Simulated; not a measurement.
# Ba2CuBrO2, HSE06: a self-consistent calculation at fixed positions

Program: an electronic-structure code (development build), plane waves with its own PAW datasets. The cell is strained, with displaced atoms. It was generated, and needn't be a real material.

## Input

Lengths are in Å, energies in eV and positions fractional. Keys for the starting density, mixing and convergence are left out.

```yaml
crystal:
  lattice:
    - [4.53992, 0.011884, -0.012322]
    - [-2.259668, 3.7506, -0.020633]
    - [-2.294753, 1.175372, 10.102681]
  atoms:
    - { symbol: Ba, position: [0.731141, 0.25121, 0.238095], spin: 0.0 }
    - { symbol: Ba, position: [0.259943, 0.758684, 0.754349], spin: 0.0 }
    - { symbol: Cu, position: [0.474109, 0.50257, 0.50137], spin: 1.0 }
    - { symbol: Br, position: [0.01128, 0.004951, 0.000208], spin: 0.0 }
    - { symbol: O, position: [0.39453, 0.551556, 0.301664], spin: 0.0 }
    - { symbol: O, position: [0.551127, 0.42005, 0.693661], spin: 0.0 }
kpoints:
  mp_grid: { grid: [3, 3, 1], shift: [0, 0, 0] }
magnetization:
  spin_polarized: true
scf:
  occupations: { method: methfessel_paxton, width: 0.0415 }
hamiltonian:
  pseudopotentials: { kind: paw }
  xc: hse06
basis:
  ecutwfc: 420
```

## Result

The hybrid ran on the mesh above. Its free energy and density were then corrected to a 5×5×2 mesh, by adding the change that a PBE run showed between the two meshes.

- Free energy: -22459.5377 eV per cell, -3743.2563 eV per atom (its zero depends on the PAW datasets)
- Valence electrons: 58
- k-points at the start of the run: 5
- Spin: collinear, with every site's spin moment under 0.01 μB

Electrons near each atom are the smooth valence density's integral over a sphere (radii in Å: Ba 1.40, Cu 1.40, Br 1.40, O 0.95). The spheres may overlap, only waves up to 11 Å⁻¹ are summed, and the values aren't ionic charges.

| Atom | Electrons |
|---|---|
| Ba 1 | 7.36 |
| Ba 2 | 7.36 |
| Cu 3 | 18.52 |
| Br 4 | 6.12 |
| O 5 | 5.61 |
| O 6 | 5.63 |

Long-wave Fourier components of the smooth valence density, as its integral over the cell times exp(-iG·r), in electrons:

| h k l | d, Å | Re | Im |
|---|---|---|---|
| 0 0 1 | 10.105 | -15.0 | 0.10 |
| 0 0 2 | 5.052 | 0.59 | -1.17 |
| 1 0 0 | 3.857 | -21.7 | -4.52 |
| 1 -1 -1 | 3.844 | -21.3 | -3.81 |
| 1 0 -1 | 3.783 | 17.7 | 3.57 |
| 1 -1 0 | 3.758 | 16.5 | 2.61 |
| 0 1 0 | 3.734 | -21.1 | -0.73 |
| 0 1 1 | 3.634 | 17.3 | 0.27 |
| 1 -1 -2 | 3.447 | 27.5 | 2.97 |
| 1 0 1 | 3.447 | 25.9 | 2.28 |
| 0 1 -1 | 3.385 | 26.5 | -0.72 |
| 0 0 3 | 3.368 | -4.60 | 0.67 |
| 1 0 -2 | 3.295 | -7.81 | -2.40 |
| 1 -1 1 | 3.270 | -7.26 | -2.27 |

This state isn't known to be the ground state.
